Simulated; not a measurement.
# F6FeNb, r2SCAN +U: a self-consistent calculation at fixed positions

Program: an electronic-structure code (development build), plane waves with its own PAW datasets. The cell is strained, with displaced atoms. It was generated, and needn't be a real material.

## Input

Lengths are in Å, energies in eV and positions fractional. Keys for the starting density, mixing and convergence are left out.

```yaml
crystal:
  lattice:
    - [5.583304, 0.073969, 0.008223]
    - [-2.727593, 4.730054, 0.071261]
    - [-2.763183, 1.627348, 4.762718]
  atoms:
    - { symbol: F, position: [0.344856, 0.255229, 0.243615] }
    - { symbol: F, position: [0.756193, 0.845694, 0.269146] }
    - { symbol: F, position: [0.164316, 0.666532, 0.242341] }
    - { symbol: F, position: [0.672208, 0.729585, 0.743625] }
    - { symbol: F, position: [0.266059, 0.173493, 0.755676] }
    - { symbol: F, position: [0.839539, 0.343194, 0.725449] }
    - { symbol: Fe, position: [0.017424, 0.990458, 0.009345], spin: 2.8 }
    - { symbol: Nb, position: [0.510658, 0.505419, 0.487218], spin: -0.7 }
  symmetry: { detect: false, time_reversal: true }
kpoints:
  mp_grid: { grid: [4, 4, 4], shift: [0.0, 0.5, 0.0] }
magnetization:
  spin_polarized: true
scf:
  occupations: { method: fermi_dirac, width: 0.1285 }
hamiltonian:
  pseudopotentials: { kind: paw }
  xc: r2scan
  hubbard:
    projectors: atomic
    sites:
      - { species: Fe, l: d, u_eff: 5.8 }
      - { species: Nb, l: d, u_eff: 2.93 }
basis:
  ecutwfc: 500
```

## Result

- Free energy: -13909.6156 eV per cell, -1738.7019 eV per atom (its zero depends on the PAW datasets)
- Energy extrapolated to zero smearing: -13909.6147 eV per cell
- Valence electrons: 71
- k-points at the start of the run: 32
- Spin: collinear
- Total spin moment of the cell: about 3.0 μB

Electrons near each atom are the smooth valence density's integral over a sphere (radii in Å: F 0.96, Fe 1.40, Nb 1.40). The spheres may overlap, only waves up to 11 Å⁻¹ are summed, and the values aren't ionic charges. The spin moments are the program's own, from other spheres that don't overlap.

| Atom | Electrons | Spin moment, μB |
|---|---|---|
| F 1 | 6.77 | 0.01 |
| F 2 | 6.78 | 0.00 |
| F 3 | 6.79 | 0.01 |
| F 4 | 6.76 | 0.01 |
| F 5 | 6.76 | 0.01 |
| F 6 | 6.77 | -0.01 |
| Fe 7 | 15.26 | 3.40 |
| Nb 8 | 11.49 | -0.47 |

Long-wave Fourier components of the smooth valence density, as its integral over the cell times exp(-iG·r), in electrons:

| h k l | d, Å | Re | Im |
|---|---|---|---|
| 0 0 1 | 4.740 | 2.95 | -1.49 |
| 1 0 0 | 4.636 | 3.80 | -0.56 |
| 1 -1 -1 | 4.534 | 3.10 | -1.85 |
| 0 1 0 | 4.475 | 2.97 | 0.83 |
| 0 1 1 | 4.017 | 29.8 | -1.34 |
| 1 0 -1 | 3.986 | 29.1 | -4.11 |
| 1 -1 0 | 3.931 | 29.6 | -3.88 |
| 1 0 1 | 2.897 | 9.15 | -4.11 |
| 1 -1 -2 | 2.868 | 9.58 | -3.21 |
| 0 1 -1 | 2.807 | 9.54 | 1.64 |
| 1 1 0 | 2.793 | 4.01 | -0.13 |
| 2 -1 -1 | 2.791 | 4.92 | -3.73 |
| 1 -2 -1 | 2.729 | 2.11 | 0.53 |
| 0 1 2 | 2.477 | 4.15 | 0.80 |

This state isn't known to be the ground state.
